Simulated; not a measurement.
# Pd3Tl3Pr3, r2SCAN: a self-consistent calculation at fixed positions

Program: an electronic-structure code (development build), plane waves with its own PAW datasets. The cell is a known structure type with other elements put in, at an estimated volume. It was generated, and needn't be a real material.

## Input

Lengths are in Å, energies in eV and positions fractional. Keys for the starting density, mixing and convergence are left out.

```yaml
crystal:
  lattice:
    - [7.9354152, 0.0, 0.0]
    - [-3.96770709, 6.8722717, 0.0]
    - [0.0, 0.0, 4.01123038]
  atoms:
    - { symbol: Pd, position: [0.0, 0.0, 0.5] }
    - { symbol: Tl, position: [0.245, 0.0, 0.0] }
    - { symbol: Tl, position: [0.755, 0.755, 0.0] }
    - { symbol: Tl, position: [0.0, 0.245, 0.0] }
    - { symbol: Pd, position: [0.3333, 0.6667, 0.0] }
    - { symbol: Pd, position: [0.6667, 0.3333, 0.0] }
    - { symbol: Pr, position: [0.585, 0.0, 0.5] }
    - { symbol: Pr, position: [0.415, 0.415, 0.5] }
    - { symbol: Pr, position: [0.0, 0.585, 0.5] }
kpoints:
  mp_grid: { grid: [3, 3, 5], shift: [0.0, 0.0, 0.5] }
magnetization:
  spin_polarized: false
scf:
  occupations: { method: fermi_dirac }
  lower_state_search: standard
hamiltonian:
  pseudopotentials: { kind: paw }
  xc: r2scan
basis:
  ecutwfc: 500
```

## Result

- Free energy: -76181.1241 eV per cell, -8464.5693 eV per atom (its zero depends on the PAW datasets)
- Energy extrapolated to zero smearing: -76180.6023 eV per cell
- Valence electrons: 132
- k-points at the start of the run: 23 (the crystal's symmetry wasn't imposed)
- Spin: not polarised

Electrons near each atom are the smooth valence density's integral over a sphere (radii in Å: Pd 1.40, Tl 1.40, Pr 1.40). The spheres may overlap, only waves up to 11 Å⁻¹ are summed, and the values aren't ionic charges.

| Atom | Electrons |
|---|---|
| Pd 1 | 17.38 |
| Tl 2 | 11.42 |
| Tl 3 | 11.42 |
| Tl 4 | 11.42 |
| Pd 5 | 17.30 |
| Pd 6 | 17.30 |
| Pr 7 | 10.35 |
| Pr 8 | 10.35 |
| Pr 9 | 10.35 |

Long-wave Fourier components of the smooth valence density, as its integral over the cell times exp(-iG·r), in electrons:

| h k l | d, Å | Re | Im |
|---|---|---|---|
| 0 1 0 | 6.872 | 4.31 | 0.00 |
| 1 0 0 | 6.872 | 4.31 | 0.00 |
| 1 -1 0 | 6.872 | 4.29 | 0.00 |
| 0 0 1 | 4.011 | 17.7 | 0.00 |
| 1 1 0 | 3.968 | 24.0 | -2.69 |
| 1 -2 0 | 3.968 | 24.0 | -2.69 |
| 2 -1 0 | 3.968 | 24.0 | 2.69 |
| 0 1 1 | 3.464 | -12.7 | 0.00 |
| 0 1 -1 | 3.464 | -12.7 | 0.00 |
| 1 0 1 | 3.464 | -12.7 | 0.00 |
| 1 0 -1 | 3.464 | -12.7 | 0.00 |
| 1 -1 1 | 3.464 | -12.7 | 0.00 |
| 1 -1 -1 | 3.464 | -12.7 | 0.00 |
| 0 2 0 | 3.436 | 5.04 | 0.00 |

This state isn't known to be the ground state.
